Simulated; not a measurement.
# Se4Sb2Tl2, a composed functional: a self-consistent calculation at fixed positions

Program: an electronic-structure code (development build), plane waves with its own PAW datasets. The cell is strained, with displaced atoms. It was generated, and needn't be a real material.

## Input

Lengths are in Å, energies in eV and positions fractional. Keys for the starting density, mixing and convergence are left out.

```yaml
crystal:
  lattice:
    - [4.120738, 0.013833, 0.015974]
    - [0.014892, 4.40671, 0.020714]
    - [0.045858, 0.055239, 11.75829]
  atoms:
    - { symbol: Se, position: [0.987078, 0.509717, 0.278873] }
    - { symbol: Se, position: [0.531086, 0.48882, 0.774101] }
    - { symbol: Se, position: [0.012548, 0.499733, 0.726487] }
    - { symbol: Se, position: [0.493664, 0.484484, 0.231029] }
    - { symbol: Sb, position: [0.007737, 0.99887, 0.001692] }
    - { symbol: Sb, position: [0.491572, 0.997431, 0.501716] }
    - { symbol: Tl, position: [0.504291, 0.491902, 0.00019] }
    - { symbol: Tl, position: [0.988487, 0.509474, 0.501685] }
kpoints:
  mp_grid: { grid: [5, 4, 2], shift: [0.0, 0.5, 0.5] }
magnetization:
  spin_polarized: false
scf:
  occupations: { method: fermi_dirac }
  lower_state_search: "off"
hamiltonian:
  pseudopotentials: { kind: paw }
  xc: { exchange: { b88: 0.11, slater: 0.89 }, correlation: vwn5 }
basis:
  ecutwfc: 420
```

## Result

- Free energy: -56700.9787 eV per cell, -7087.6223 eV per atom (its zero depends on the PAW datasets)
- Energy extrapolated to zero smearing: -56700.8554 eV per cell
- Valence electrons: 120
- k-points at the start of the run: 20
- Spin: not polarised

Electrons near each atom are the smooth valence density's integral over a sphere (radii in Å: Se 1.40, Sb 1.40, Tl 1.40). The spheres may overlap, only waves up to 11 Å⁻¹ are summed, and the values aren't ionic charges.

| Atom | Electrons |
|---|---|
| Se 1 | 15.54 |
| Se 2 | 15.57 |
| Se 3 | 15.56 |
| Se 4 | 15.51 |
| Sb 5 | 13.00 |
| Sb 6 | 13.01 |
| Tl 7 | 11.43 |
| Tl 8 | 11.46 |

Long-wave Fourier components of the smooth valence density, as its integral over the cell times exp(-iG·r), in electrons:

| h k l | d, Å | Re | Im |
|---|---|---|---|
| 0 0 1 | 11.758 | -0.89 | 0.14 |
| 0 0 2 | 5.879 | -7.28 | 0.98 |
| 0 1 0 | 4.407 | -48.1 | -1.07 |
| 0 1 1 | 4.139 | 1.17 | -1.67 |
| 1 0 0 | 4.121 | 0.14 | 1.77 |
| 0 1 -1 | 4.114 | 0.31 | -1.36 |
| 0 0 3 | 3.919 | 1.97 | 0.13 |
| 1 0 1 | 3.898 | -4.45 | 0.15 |
| 1 0 -1 | 3.879 | -2.58 | -0.31 |
| 0 1 2 | 3.542 | 48.9 | -0.17 |
| 0 1 -2 | 3.510 | 49.2 | 3.28 |
| 1 0 2 | 3.387 | -1.16 | -1.99 |
| 1 0 -2 | 3.362 | 1.64 | -1.87 |
| 1 1 0 | 3.020 | -0.14 | -0.16 |

This state isn't known to be the ground state.
